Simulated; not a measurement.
# Si2Co2Tb, PBE: a self-consistent calculation at fixed positions

Program: an electronic-structure code (development build), plane waves with its own PAW datasets. The cell is a known structure type with other elements put in, then strained and with its atoms displaced. It was generated, and needn't be a real material.

## Input

Lengths are in Å, energies in eV and positions fractional. Keys for the starting density, mixing and convergence are left out.

```yaml
crystal:
  lattice:
    - [0.056615, 3.986511, 0.039301]
    - [3.960262, 0.056615, 0.010563]
    - [1.995444, 1.973215, -4.907507]
  atoms:
    - { symbol: Si, position: [0.385145, 0.397208, 0.228658], spin: 0.0 }
    - { symbol: Si, position: [0.658199, 0.657163, 0.752485], spin: 0.0 }
    - { symbol: Co, position: [0.775279, 0.250404, 0.492418], spin: 3.0 }
    - { symbol: Co, position: [0.248867, 0.747426, 0.499741], spin: 3.0 }
    - { symbol: Tb, position: [0.964671, 0.01736, 0.005113], spin: 6.0 }
kpoints:
  mp_grid: { grid: [5, 5, 4], shift: [0.0, 0.5, 0.0] }
magnetization:
  spin_polarized: true
  magnetic_field: 371.24
scf:
  occupations: { method: fermi_dirac }
hamiltonian:
  pseudopotentials: { kind: paw }
  xc: pbe
basis:
  ecutwfc: 420
```

## Result

- Free energy: -21471.3066 eV per cell, -4294.2613 eV per atom (its zero depends on the PAW datasets)
- Energy extrapolated to zero smearing: -21471.1801 eV per cell
- Valence electrons: 61
- k-points at the start of the run: 51
- Spin: collinear
- Total spin moment of the cell: about 6.3 μB

Electrons near each atom are the smooth valence density's integral over a sphere (radii in Å: Si 1.40, Co 1.39, Tb 1.40). The spheres may overlap, only waves up to 11 Å⁻¹ are summed, and the values aren't ionic charges. The spin moments are the program's own, from other spheres that don't overlap.

| Atom | Electrons | Spin moment, μB |
|---|---|---|
| Si 1 | 3.71 | -0.01 |
| Si 2 | 3.80 | -0.01 |
| Co 3 | 16.85 | 0.17 |
| Co 4 | 16.84 | 0.17 |
| Tb 5 | 16.79 | 5.92 |

Long-wave Fourier components of the smooth valence density, as its integral over the cell times exp(-iG·r), in electrons:

| h k l | d, Å | Re | Im |
|---|---|---|---|
| 0 0 1 | 4.932 | -14.5 | -1.21 |
| 1 0 0 | 3.720 | 13.0 | 3.11 |
| 0 1 0 | 3.680 | 10.6 | -1.04 |
| 1 0 1 | 3.670 | 8.55 | 2.83 |
| 0 1 1 | 3.668 | 10.0 | -1.58 |
| 1 1 1 | 2.849 | -11.8 | 1.49 |
| 1 -1 0 | 2.769 | -12.2 | 5.56 |
| 1 0 -1 | 2.561 | 8.11 | 2.60 |
| 0 1 -1 | 2.535 | 11.4 | -0.97 |
| 0 1 2 | 2.523 | 11.2 | -1.71 |
| 1 0 2 | 2.512 | 11.1 | 1.52 |
| 1 1 0 | 2.486 | 31.9 | -0.39 |
| 0 0 2 | 2.466 | 30.9 | 0.35 |
| 1 1 2 | 2.449 | 32.1 | -0.01 |

This state isn't known to be the ground state. An open f shell has many self-consistent states, and a run often ends in a higher one.
